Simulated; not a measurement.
# Ge2Au2Ho2, r2SCAN: a self-consistent calculation at fixed positions

Program: an electronic-structure code (development build), plane waves with its own PAW datasets. The cell is a known structure type with other elements put in, at an estimated volume. It was generated, and needn't be a real material.

## Input

Lengths are in Å, energies in eV and positions fractional. Keys for the starting density, mixing and convergence are left out.

```yaml
crystal:
  lattice:
    - [2.116573, 3.66601, 0.0]
    - [-2.116573, 3.66601, 0.0]
    - [0.0, 0.0, 7.693828]
  atoms:
    - { symbol: Ge, position: [0.3333, 0.3334, 0.25] }
    - { symbol: Ge, position: [0.6666, 0.6667, 0.75] }
    - { symbol: Au, position: [0.3333, 0.3334, 0.75] }
    - { symbol: Au, position: [0.6666, 0.6667, 0.25] }
    - { symbol: Ho, position: [0.0, 0.0, 0.0] }
    - { symbol: Ho, position: [0.0, 0.0, 0.5] }
kpoints:
  mp_grid: { grid: [5, 5, 3], shift: [0.0, 0.0, 0.0] }
magnetization:
  spin_polarized: false
scf:
  occupations: { method: gaussian, width: 0.0316 }
  lower_state_search: standard
hamiltonian:
  pseudopotentials: { kind: paw }
  xc: r2scan
basis:
  ecutwfc: 500
```

## Result

- Free energy: -57592.9959 eV per cell, -9598.8326 eV per atom (its zero depends on the PAW datasets)
- Energy extrapolated to zero smearing: -57592.9710 eV per cell
- Valence electrons: 108
- k-points at the start of the run: 18
- Spin: not polarised

Electrons near each atom are the smooth valence density's integral over a sphere (radii in Å: Ge 1.40, Au 1.40, Ho 1.40). The spheres may overlap, only waves up to 11 Å⁻¹ are summed, and the values aren't ionic charges.

| Atom | Electrons |
|---|---|
| Ge 1 | 13.38 |
| Ge 2 | 13.38 |
| Au 3 | 18.20 |
| Au 4 | 18.20 |
| Ho 5 | 18.89 |
| Ho 6 | 18.89 |

Long-wave Fourier components of the smooth valence density, as the integral over the cell of the density times exp(-iG·r), in electrons:

| h k l | d, Å | Re | Im |
|---|---|---|---|
| 0 0 2 | 3.847 | -18.7 | 0.00 |
| 0 1 0 | 3.666 | 6.09 | 0.01 |
| 1 0 0 | 3.666 | 6.09 | -0.01 |
| 1 1 0 | 3.666 | 6.10 | 0.00 |
| 0 1 1 | 3.309 | 4.22 | 0.00 |
| 0 1 -1 | 3.309 | -4.22 | 0.00 |
| 1 0 1 | 3.309 | 4.22 | 0.00 |
| 1 0 -1 | 3.309 | -4.22 | 0.00 |
| 1 1 1 | 3.309 | -4.22 | 0.00 |
| 1 1 -1 | 3.309 | 4.22 | 0.00 |
| 0 1 2 | 2.654 | 44.1 | -0.01 |
| 0 1 -2 | 2.654 | 44.1 | -0.01 |
| 1 0 2 | 2.654 | 44.1 | 0.01 |
| 1 0 -2 | 2.654 | 44.1 | 0.01 |

This state isn't known to be the ground state. Spin polarisation was switched off, and a magnetic state may lie much lower.
